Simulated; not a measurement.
# HI, PBE: a self-consistent calculation at fixed positions

Program: an electronic-structure code (development build), plane waves with its own PAW datasets. The cell is a crystal's, with a point defect. It was generated, and needn't be a real material.

## Input

Lengths are in Å, energies in eV and positions fractional. Keys for the starting density, mixing and convergence are left out.

```yaml
crystal:
  lattice:
    - [-3.037157, 3.118373, -0.028093]
    - [3.040347, -0.027058, 3.315812]
    - [3.031454, 3.112755, -0.017023]
  atoms:
    - { symbol: H, position: [0.986997, 0.972162, 0.019829] }
    - { symbol: I, position: [0.494507, 0.971449, 0.522874] }
kpoints:
  mp_grid: { grid: [5, 5, 5], shift: [0.0, 0.5, 0.5] }
magnetization:
  spin_polarized: false
scf:
  occupations: { method: fermi_dirac }
  lower_state_search: "off"
hamiltonian:
  pseudopotentials: { kind: paw }
  xc: pbe
basis:
  ecutwfc: 420
```

## Result

- Free energy: -7526.1769 eV per cell, -3763.0885 eV per atom (its zero depends on the PAW datasets)
- Energy extrapolated to zero smearing: -7526.1505 eV per cell
- Valence electrons: 18
- k-points at the start of the run: 63
- Spin: not polarised

Electrons near each atom are the smooth valence density's integral over a sphere (radii in Å: H 0.66, I 1.40). The spheres may overlap, only waves up to 11 Å⁻¹ are summed, and the values aren't ionic charges.

| Atom | Electrons |
|---|---|
| H 1 | 0.37 |
| I 2 | 14.87 |

Long-wave Fourier components of the smooth valence density, as the integral over the cell of the density times exp(-iG·r), in electrons:

| h k l | d, Å | Re | Im |
|---|---|---|---|
| 1 -1 0 | 3.658 | -10.9 | 1.63 |
| 0 0 1 | 3.644 | -10.9 | 1.59 |
| 0 1 1 | 3.619 | -11.0 | -0.38 |
| 1 0 0 | 3.615 | -11.0 | -0.34 |
| 0 1 0 | 3.310 | 11.2 | 2.03 |
| 1 0 1 | 3.115 | 10.8 | -1.15 |
| 1 -1 -1 | 3.034 | 10.7 | 0.01 |
| 1 -1 1 | 2.285 | 7.64 | -2.24 |
| 1 1 1 | 2.252 | 7.81 | 0.57 |
| 1 -2 -1 | 2.241 | 7.67 | -1.38 |
| 1 0 -1 | 2.233 | 7.63 | 1.39 |
| 2 -1 0 | 2.176 | 7.49 | -0.80 |
| 0 1 2 | 2.172 | 7.47 | -0.80 |
| 1 -2 0 | 1.978 | -5.78 | 1.96 |

This state isn't known to be the ground state.
